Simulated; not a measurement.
# Ag2Nd2, r2SCAN: a self-consistent calculation at fixed positions

Program: an electronic-structure code (development build), plane waves with its own PAW datasets. The cell matches entry 1509479 of the Crystallography Open Database, at 1.041 times its volume per atom.

## Input

Lengths are in Å, energies in eV and positions fractional. Keys for the starting density, mixing and convergence are left out.

```yaml
crystal:
  lattice:
    - [3.78071587, 0.0, 0.0]
    - [0.0, 7.56143174, 0.0]
    - [0.0, 0.0, 3.78071587]
  atoms:
    - { symbol: Ag, position: [0.0, 0.0, 0.0], spin: 0.0 }
    - { symbol: Ag, position: [0.0, 0.5, 0.0], spin: 0.0 }
    - { symbol: Nd, position: [0.5, 0.25, 0.5], spin: 3.0 }
    - { symbol: Nd, position: [0.5, 0.75, 0.5], spin: 3.0 }
kpoints:
  mp_grid: { grid: [5, 3, 5], shift: [0.0, 0.0, 0.0] }
magnetization:
  spin_polarized: true
scf:
  occupations: { method: fermi_dirac }
hamiltonian:
  pseudopotentials: { kind: paw }
  xc: r2scan
basis:
  ecutwfc: 500
```

## Result

- Free energy: -29899.7823 eV per cell, -7474.9456 eV per atom (its zero depends on the PAW datasets)
- Energy extrapolated to zero smearing: -29899.6799 eV per cell
- Valence electrons: 66
- k-points at the start of the run: 38 (the crystal's symmetry wasn't imposed)
- Spin: collinear
- Total spin moment of the cell: about 7.9 μB

Electrons near each atom are the smooth valence density's integral over a sphere (radii in Å: Ag 1.40, Nd 1.40). The spheres may overlap, only waves up to 11 Å⁻¹ are summed, and the values aren't ionic charges. The spin moments are the program's own, from other spheres that don't overlap.

| Atom | Electrons | Spin moment, μB |
|---|---|---|
| Ag 1 | 18.12 | 0.07 |
| Ag 2 | 18.12 | 0.07 |
| Nd 3 | 11.53 | 3.58 |
| Nd 4 | 11.53 | 3.58 |

Long-wave Fourier components of the smooth valence density, as its integral over the cell times exp(-iG·r), in electrons:

| h k l | d, Å | Re | Im |
|---|---|---|---|
| 0 0 1 | 3.781 | 12.5 | 0.00 |
| 0 2 0 | 3.781 | 12.5 | 0.00 |
| 1 0 0 | 3.781 | 12.5 | 0.00 |
| 0 2 1 | 2.673 | 34.3 | 0.00 |
| 0 2 -1 | 2.673 | 34.4 | 0.00 |
| 1 0 1 | 2.673 | 34.3 | 0.00 |
| 1 0 -1 | 2.673 | 34.3 | 0.00 |
| 1 2 0 | 2.673 | 34.3 | 0.00 |
| 1 -2 0 | 2.673 | 34.4 | 0.00 |
| 1 2 1 | 2.183 | 10.4 | 0.00 |
| 1 2 -1 | 2.183 | 10.4 | 0.00 |
| 1 -2 1 | 2.183 | 10.3 | 0.00 |
| 1 -2 -1 | 2.183 | 10.4 | 0.00 |
| 0 0 2 | 1.890 | 20.9 | 0.00 |

This state isn't known to be the ground state. An open f shell has many self-consistent states, and a run often ends in a higher one.
